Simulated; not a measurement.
# Ti2Fe4O8, PBE +U: a self-consistent calculation at fixed positions

Program: an electronic-structure code (development build), plane waves with its own PAW datasets. The cell matches entry 9005222 of the Crystallography Open Database, at 0.968 times its volume per atom.

## Input

Lengths are in Å, energies in eV and positions fractional. Keys for the starting density, mixing and convergence are left out.

```yaml
crystal:
  lattice:
    - [0.0, 4.22559089, 4.22559089]
    - [4.22559089, 0.0, 4.22559089]
    - [4.22559089, 4.22559089, 0.0]
  atoms:
    - { symbol: Ti, position: [0.125, 0.125, 0.125], spin: -1.0 }
    - { symbol: Ti, position: [0.875, 0.875, 0.875], spin: -1.0 }
    - { symbol: Fe, position: [0.5, 0.5, 0.5], spin: 4.0 }
    - { symbol: Fe, position: [0.0, 0.5, 0.5], spin: 4.0 }
    - { symbol: Fe, position: [0.5, 0.5, 0.0], spin: 4.0 }
    - { symbol: Fe, position: [0.5, 0.0, 0.5], spin: 4.0 }
    - { symbol: O, position: [0.2602, 0.2602, 0.2602], spin: 0.0 }
    - { symbol: O, position: [0.2806, 0.7398, 0.7398], spin: 0.0 }
    - { symbol: O, position: [0.2602, 0.2602, 0.7194], spin: 0.0 }
    - { symbol: O, position: [0.7398, 0.2806, 0.7398], spin: 0.0 }
    - { symbol: O, position: [0.7194, 0.2602, 0.2602], spin: 0.0 }
    - { symbol: O, position: [0.7398, 0.7398, 0.7398], spin: 0.0 }
    - { symbol: O, position: [0.2602, 0.7194, 0.2602], spin: 0.0 }
    - { symbol: O, position: [0.7398, 0.7398, 0.2806], spin: 0.0 }
kpoints:
  mp_grid: { grid: [4, 4, 4], shift: [0.0, 0.0, 0.0] }
magnetization:
  spin_polarized: true
scf:
  occupations: { method: fermi_dirac }
hamiltonian:
  pseudopotentials: { kind: paw }
  xc: pbe
  hubbard:
    projectors: all-electron-ortho-atomic
    sites:
      - { species: Fe, l: d, u_eff: 3.41 }
      - { species: Ti, l: d, u_eff: 2.91 }
basis:
  ecutwfc: 420
```

## Result

- Free energy: -27454.8599 eV per cell, -1961.0614 eV per atom (its zero depends on the PAW datasets)
- Energy extrapolated to zero smearing: -27454.8582 eV per cell
- Valence electrons: 136
- k-points at the start of the run: 36 (the crystal's symmetry wasn't imposed)
- Spin: collinear
- Total spin moment of the cell: about 16.0 μB

Electrons near each atom are the smooth valence density's integral over a sphere (radii in Å: Ti 1.40, Fe 1.40, O 0.95). The spheres may overlap, only waves up to 11 Å⁻¹ are summed, and the values aren't ionic charges. The spin moments are the program's own, from other spheres that don't overlap.

| Atom | Electrons | Spin moment, μB |
|---|---|---|
| Ti 1 | 11.23 | 0.30 |
| Ti 2 | 11.23 | 0.30 |
| Fe 3 | 15.96 | 3.29 |
| Fe 4 | 15.96 | 3.29 |
| Fe 5 | 15.96 | 3.29 |
| Fe 6 | 15.96 | 3.30 |
| O 7 | 5.76 | 0.04 |
| O 8 | 5.76 | 0.06 |
| O 9 | 5.76 | 0.04 |
| O 10 | 5.76 | 0.05 |
| O 11 | 5.76 | 0.06 |
| O 12 | 5.76 | 0.04 |
| O 13 | 5.76 | 0.05 |
| O 14 | 5.76 | 0.04 |

Long-wave Fourier components of the smooth valence density, as its integral over the cell times exp(-iG·r), in electrons:

| h k l | d, Å | Re | Im |
|---|---|---|---|
| 0 1 0 | 4.879 | -18.3 | 0.00 |
| 1 0 0 | 4.879 | -18.3 | 0.00 |
| 0 0 1 | 4.879 | -18.3 | 0.00 |
| 1 1 1 | 4.879 | 18.3 | 0.00 |
| 1 1 0 | 4.226 | -0.03 | 0.00 |
| 1 -1 0 | 2.988 | 14.9 | 0.00 |
| 0 1 -1 | 2.988 | 14.8 | 0.00 |
| 1 0 -1 | 2.988 | 14.9 | 0.00 |
| 1 1 2 | 2.988 | -14.8 | 0.00 |
| 1 2 1 | 2.988 | -14.8 | 0.00 |
| 2 1 1 | 2.988 | -14.9 | 0.00 |
| 0 2 1 | 2.548 | -28.4 | 0.00 |
| 1 2 0 | 2.548 | -28.2 | 0.00 |
| 1 2 2 | 2.548 | -28.5 | 0.00 |

This state isn't known to be the ground state.
